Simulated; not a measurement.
# NiCr2Se4, a composed functional: a self-consistent calculation at fixed positions

Program: an electronic-structure code (development build), plane waves with its own PAW datasets. The cell is a known structure type with other elements put in, then strained and with its atoms displaced. It was generated, and needn't be a real material.

## Input

Lengths are in Å, energies in eV and positions fractional. Keys for the starting density, mixing and convergence are left out.

```yaml
crystal:
  lattice:
    - [-0.001263, 3.678831, 0.003238]
    - [6.361005, -0.002194, 0.010831]
    - [-3.081985, 1.835201, -5.9733]
  atoms:
    - { symbol: Ni, position: [0.516613, 0.515901, 0.007407] }
    - { symbol: Cr, position: [0.266298, 0.772515, 0.502278] }
    - { symbol: Cr, position: [0.755338, 0.233417, 0.478077] }
    - { symbol: Se, position: [0.850318, 0.47773, 0.250569] }
    - { symbol: Se, position: [0.124361, 0.52709, 0.746506] }
    - { symbol: Se, position: [0.377604, 0.957051, 0.248917] }
    - { symbol: Se, position: [0.630865, 0.051481, 0.751862] }
kpoints:
  mp_grid: { grid: [5, 3, 3], shift: [0.0, 0.0, 0.0] }
magnetization:
  spin_polarized: false
scf:
  occupations: { method: tetrahedron }
  lower_state_search: "off"
hamiltonian:
  pseudopotentials: { kind: paw }
  xc: { exchange: r2scan, correlation: pbe }
basis:
  ecutwfc: 500
```

## Result

- Free energy: -34520.0064 eV per cell, -4931.4295 eV per atom (its zero depends on the PAW datasets)
- Valence electrons: 110
- k-points at the start of the run: 23
- Spin: not polarised

Electrons near each atom are the smooth valence density's integral over a sphere (radii in Å: Ni 1.38, Cr 1.40, Se 1.40). The spheres may overlap, only waves up to 11 Å⁻¹ are summed, and the values aren't ionic charges.

| Atom | Electrons |
|---|---|
| Ni 1 | 17.45 |
| Cr 2 | 13.16 |
| Cr 3 | 13.14 |
| Se 4 | 15.12 |
| Se 5 | 15.07 |
| Se 6 | 15.14 |
| Se 7 | 15.04 |

Long-wave Fourier components of the smooth valence density, as its integral over the cell times exp(-iG·r), in electrons:

| h k l | d, Å | Re | Im |
|---|---|---|---|
| 0 0 1 | 5.970 | -8.16 | -2.28 |
| 0 1 0 | 5.649 | -14.2 | 1.28 |
| 0 1 -1 | 5.579 | -20.7 | 1.05 |
| 1 0 0 | 3.518 | -16.3 | 3.25 |
| 1 0 1 | 3.514 | -11.4 | 4.28 |
| 0 1 1 | 3.397 | -14.4 | 1.75 |
| 0 1 -2 | 3.351 | -14.2 | -0.12 |
| 1 -1 1 | 3.185 | 7.93 | -1.97 |
| 1 1 0 | 3.184 | 10.4 | -4.74 |
| 0 2 -1 | 3.180 | 13.1 | -3.09 |
| 0 0 2 | 2.985 | -11.6 | 0.71 |
| 0 2 0 | 2.824 | 32.8 | -3.52 |
| 1 -1 0 | 2.821 | -38.6 | -0.69 |
| 1 1 1 | 2.816 | -40.6 | -3.10 |

This state isn't known to be the ground state.
